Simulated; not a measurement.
# ZnSc, a composed functional: a self-consistent calculation at fixed positions

Program: an electronic-structure code (development build), plane waves with its own PAW datasets. The cell matches entry 1527719 of the Crystallography Open Database, at 1.004 times its volume per atom.

## Input

Lengths are in Å, energies in eV and positions fractional. Keys for the starting density, mixing and convergence are left out.

```yaml
crystal:
  lattice:
    - [3.354743, 0.0, 0.0]
    - [0.0, 3.354743, 0.0]
    - [0.0, 0.0, 3.354743]
  atoms:
    - { symbol: Zn, position: [0.5, 0.5, 0.5] }
    - { symbol: Sc, position: [0.0, 0.0, 0.0] }
kpoints:
  mp_grid: { grid: [3, 3, 3], shift: [0, 0, 0] }
magnetization:
  spin_polarized: false
scf:
  occupations: { method: fermi_dirac }
hamiltonian:
  pseudopotentials: { kind: paw }
  xc:
    exchange: pbe
    correlation: pbe
    exx: [{ coeff: 0.236, omega: 0.454 }, { coeff: 0.089 }]
basis:
  ecutwfc: 420
```

## Result

The hybrid ran on the mesh above. Its free energy and density were then corrected to a 5×5×5 mesh, by adding the change that a PBE run showed between the two meshes.

- Free energy: -5455.7245 eV per cell, -2727.8623 eV per atom (its zero depends on the PAW datasets)
- Valence electrons: 23
- k-points at the start of the run: 4
- Spin: not polarised

Electrons near each atom are the smooth valence density's integral over a sphere (radii in Å: Zn 1.40, Sc 1.40). The spheres may overlap, only waves up to 11 Å⁻¹ are summed, and the values aren't ionic charges.

| Atom | Electrons |
|---|---|
| Zn 1 | 11.33 |
| Sc 2 | 9.45 |

Long-wave Fourier components of the smooth valence density, as its integral over the cell times exp(-iG·r), in electrons:

| h k l | d, Å | Re | Im |
|---|---|---|---|
| 0 0 1 | 3.355 | -2.17 | 0.00 |
| 0 1 0 | 3.355 | -2.17 | 0.00 |
| 1 0 0 | 3.355 | -2.17 | 0.00 |
| 0 1 1 | 2.372 | 12.2 | 0.00 |
| 0 1 -1 | 2.372 | 12.2 | 0.00 |
| 1 0 1 | 2.372 | 12.2 | 0.00 |
| 1 0 -1 | 2.372 | 12.2 | 0.00 |
| 1 1 0 | 2.372 | 12.2 | 0.00 |
| 1 -1 0 | 2.372 | 12.2 | 0.00 |
| 1 1 1 | 1.937 | -2.23 | 0.00 |
| 1 1 -1 | 1.937 | -2.23 | 0.00 |
| 1 -1 1 | 1.937 | -2.23 | 0.00 |
| 1 -1 -1 | 1.937 | -2.23 | 0.00 |
| 0 0 2 | 1.677 | 8.55 | 0.00 |

This state isn't known to be the ground state.
